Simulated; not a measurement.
# SbBO4, a composed functional: a self-consistent calculation at fixed positions

Program: an electronic-structure code (development build), plane waves with its own PAW datasets. The cell is a known structure type with other elements put in, then strained and with its atoms displaced. It was generated, and needn't be a real material.

## Input

Lengths are in Å, energies in eV and positions fractional. Keys for the starting density, mixing and convergence are left out.

```yaml
crystal:
  lattice:
    - [-0.00879, 4.693661, 0.039728]
    - [4.491912, -0.00879, -0.028393]
    - [2.263203, 2.312153, -3.486087]
  atoms:
    - { symbol: Sb, position: [0.9896, 0.010664, 0.035067] }
    - { symbol: B, position: [0.751342, 0.215946, 0.557017] }
    - { symbol: O, position: [0.369787, 0.317999, 0.728294] }
    - { symbol: O, position: [0.696837, 0.106381, 0.285733] }
    - { symbol: O, position: [0.89608, 0.991846, 0.697407] }
    - { symbol: O, position: [0.989074, 0.627179, 0.274476] }
kpoints:
  mp_grid: { grid: [5, 5, 5], shift: [0.0, 0.5, 0.5] }
magnetization:
  spin_polarized: false
scf:
  occupations: { method: fermi_dirac }
  lower_state_search: "off"
hamiltonian:
  pseudopotentials: { kind: paw }
  xc:
    exchange: { pbe: { weight: 1.0, kappa: 0.884, mu: 0.2739 } }
    correlation: lyp
basis:
  ecutwfc: 420
```

## Result

- Free energy: -8967.8798 eV per cell, -1494.6466 eV per atom (its zero depends on the PAW datasets)
- Energy extrapolated to zero smearing: -8967.8798 eV per cell
- Valence electrons: 42
- k-points at the start of the run: 63
- Spin: not polarised

Electrons near each atom are the smooth valence density's integral over a sphere (radii in Å: Sb 1.40, B 1.15, O 0.95). The spheres may overlap, only waves up to 11 Å⁻¹ are summed, and the values aren't ionic charges.

| Atom | Electrons |
|---|---|
| Sb 1 | 16.96 |
| B 2 | 4.18 |
| O 3 | 5.95 |
| O 4 | 6.15 |
| O 5 | 6.03 |
| O 6 | 6.22 |

Long-wave Fourier components of the smooth valence density, as its integral over the cell times exp(-iG·r), in electrons:

| h k l | d, Å | Re | Im |
|---|---|---|---|
| 1 0 0 | 3.926 | 14.3 | 6.80 |
| 1 0 1 | 3.865 | 14.2 | -7.70 |
| 0 1 1 | 3.799 | 13.1 | 1.61 |
| 0 1 0 | 3.756 | 13.7 | -5.99 |
| 0 0 1 | 3.491 | 4.03 | -1.85 |
| 1 -1 0 | 3.251 | 9.30 | 1.62 |
| 1 1 1 | 3.239 | 7.41 | -1.32 |
| 1 -1 -1 | 2.404 | 8.90 | -10.3 |
| 1 1 0 | 2.378 | 7.71 | 12.3 |
| 1 1 2 | 2.371 | 7.88 | -16.2 |
| 1 -1 1 | 2.355 | 5.51 | 10.4 |
| 2 0 1 | 2.347 | -1.32 | -2.31 |
| 0 2 1 | 2.246 | -3.90 | -1.12 |
| 1 0 -1 | 2.099 | 1.63 | 2.29 |

This state isn't known to be the ground state.
